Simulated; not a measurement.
# YCl5LiCs2, a composed functional: a self-consistent calculation at fixed positions

Program: an electronic-structure code (development build), plane waves with its own PAW datasets. The cell is a crystal's, with a point defect. It was generated, and needn't be a real material.

## Input

Lengths are in Å, energies in eV and positions fractional. Keys for the starting density, mixing and convergence are left out.

```yaml
crystal:
  lattice:
    - [0.176949, 5.183885, 5.025073]
    - [5.282101, 0.007706, 5.194315]
    - [5.303066, 5.374093, -0.013259]
  atoms:
    - { symbol: "Y", position: [0.973622, 0.041611, 0.999775] }
    - { symbol: Cl, position: [0.724533, 0.273956, 0.232071] }
    - { symbol: Cl, position: [0.226269, 0.754854, 0.231648] }
    - { symbol: Cl, position: [0.725844, 0.270698, 0.764185] }
    - { symbol: Cl, position: [0.281993, 0.244738, 0.720931] }
    - { symbol: Cl, position: [0.746523, 0.754523, 0.264101] }
    - { symbol: Li, position: [0.50117, 0.527015, 0.493488] }
    - { symbol: Cs, position: [0.270892, 0.262892, 0.247743] }
    - { symbol: Cs, position: [0.729178, 0.792282, 0.715657] }
kpoints:
  mp_grid: { grid: [3, 3, 3], shift: [0.0, 0.0, 0.5] }
magnetization:
  spin_polarized: false
scf:
  occupations: { method: gaussian, width: 0.074 }
  lower_state_search: "off"
hamiltonian:
  pseudopotentials: { kind: paw }
  xc: { exchange: r2scan, correlation: pbe }
basis:
  ecutwfc: 500
```

## Result

- Free energy: -20872.6875 eV per cell, -2319.1875 eV per atom (its zero depends on the PAW datasets)
- Energy extrapolated to zero smearing: -20872.6842 eV per cell
- Valence electrons: 67
- k-points at the start of the run: 14
- Spin: not polarised

Electrons near each atom are the smooth valence density's integral over a sphere (radii in Å: Y 1.40, Cl 1.28, Li 1.40, Cs 1.40). The spheres may overlap, only waves up to 11 Å⁻¹ are summed, and the values aren't ionic charges.

| Atom | Electrons |
|---|---|
| Y 1 | 8.89 |
| Cl 2 | 6.35 |
| Cl 3 | 6.30 |
| Cl 4 | 6.31 |
| Cl 5 | 6.29 |
| Cl 6 | 6.30 |
| Li 7 | 2.46 |
| Cs 8 | 6.71 |
| Cs 9 | 6.70 |

Long-wave Fourier components of the smooth valence density, as its integral over the cell times exp(-iG·r), in electrons:

| h k l | d, Å | Re | Im |
|---|---|---|---|
| 0 0 1 | 6.082 | 5.19 | -6.16 |
| 1 1 1 | 6.064 | 11.2 | -6.29 |
| 0 1 0 | 6.056 | 6.06 | -7.75 |
| 1 0 0 | 5.795 | 2.05 | 7.22 |
| 1 0 1 | 5.270 | 4.37 | -0.70 |
| 0 1 1 | 5.199 | 14.7 | -1.64 |
| 1 1 0 | 5.112 | 4.27 | 2.71 |
| 1 1 2 | 3.775 | 12.4 | -2.24 |
| 0 1 -1 | 3.737 | 2.41 | -4.43 |
| 1 2 1 | 3.704 | 11.3 | -4.31 |
| 1 -1 0 | 3.632 | 11.3 | 0.09 |
| 2 1 1 | 3.605 | 3.01 | 0.06 |
| 1 0 -1 | 3.590 | 11.8 | 2.16 |
| 1 0 2 | 3.222 | 4.49 | -2.56 |

This state isn't known to be the ground state.
